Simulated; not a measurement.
# NaCoZr2F11, PBE: a self-consistent calculation at fixed positions

Program: an electronic-structure code (development build), plane waves with its own PAW datasets. The cell is strained, with displaced atoms. It was generated, and needn't be a real material.

## Input

Lengths are in Å, energies in eV and positions fractional. Keys for the starting density, mixing and convergence are left out.

```yaml
crystal:
  lattice:
    - [4.762441, 3.553199, 0.159266]
    - [4.656928, -3.410883, 0.128506]
    - [3.341901, 0.02202, -6.91642]
  atoms:
    - { symbol: Na, position: [0.015371, 0.007254, 0.999383] }
    - { symbol: Co, position: [0.004295, 0.030922, 0.501226] }
    - { symbol: Zr, position: [0.477717, 0.524586, 0.763255] }
    - { symbol: Zr, position: [0.490548, 0.475381, 0.23784] }
    - { symbol: F, position: [0.535823, 0.464955, 0.506051] }
    - { symbol: F, position: [0.347051, 0.677784, 0.014424] }
    - { symbol: F, position: [0.649819, 0.369354, 0.994846] }
    - { symbol: F, position: [0.262275, 0.230693, 0.349206] }
    - { symbol: F, position: [0.762021, 0.770549, 0.637099] }
    - { symbol: F, position: [0.269571, 0.259424, 0.892019] }
    - { symbol: F, position: [0.766343, 0.714244, 0.092954] }
    - { symbol: F, position: [0.215571, 0.802615, 0.68789] }
    - { symbol: F, position: [0.181694, 0.76735, 0.339434] }
    - { symbol: F, position: [0.759681, 0.184046, 0.323676] }
    - { symbol: F, position: [0.797735, 0.213438, 0.688539] }
kpoints:
  mp_grid: { grid: [4, 4, 3], shift: [0.5, 0.5, 0.5] }
magnetization:
  spin_polarized: false
scf:
  occupations: { method: fermi_dirac }
  lower_state_search: "off"
hamiltonian:
  pseudopotentials: { kind: paw }
  xc: pbe
basis:
  ecutwfc: 420
```

## Result

- Free energy: -23886.8413 eV per cell, -1592.4561 eV per atom (its zero depends on the PAW datasets)
- Energy extrapolated to zero smearing: -23886.7324 eV per cell
- Valence electrons: 127
- k-points at the start of the run: 24
- Spin: not polarised

Electrons near each atom are the smooth valence density's integral over a sphere (radii in Å: Na 1.40, Co 1.39, Zr 1.40, F 0.96). The spheres may overlap, only waves up to 11 Å⁻¹ are summed, and the values aren't ionic charges.

| Atom | Electrons |
|---|---|
| Na 1 | 8.27 |
| Co 2 | 16.37 |
| Zr 3 | 10.13 |
| Zr 4 | 10.22 |
| F 5 | 6.78 |
| F 6 | 6.79 |
| F 7 | 6.79 |
| F 8 | 6.72 |
| F 9 | 6.65 |
| F 10 | 6.70 |
| F 11 | 6.67 |
| F 12 | 6.74 |
| F 13 | 6.68 |
| F 14 | 6.72 |
| F 15 | 6.70 |

Long-wave Fourier components of the smooth valence density, as its integral over the cell times exp(-iG·r), in electrons:

| h k l | d, Å | Re | Im |
|---|---|---|---|
| 0 0 1 | 7.015 | -8.32 | 0.88 |
| 1 0 0 | 5.495 | -2.53 | -0.88 |
| 0 1 0 | 5.332 | -1.88 | -3.27 |
| 1 0 1 | 4.985 | -14.2 | -1.20 |
| 0 1 1 | 4.898 | -18.3 | 5.03 |
| 1 1 1 | 4.595 | -8.10 | -0.17 |
| 1 1 0 | 4.302 | 54.6 | 0.03 |
| 1 0 -1 | 3.874 | -9.96 | -2.07 |
| 0 1 -1 | 3.799 | -9.75 | 2.87 |
| 0 0 2 | 3.507 | 10.9 | 0.62 |
| 1 1 2 | 3.507 | 5.03 | -8.32 |
| 1 -1 0 | 3.481 | 37.0 | -3.52 |
| 1 0 2 | 3.371 | 38.4 | 1.25 |
| 0 1 2 | 3.355 | 37.0 | 1.05 |

This state isn't known to be the ground state.
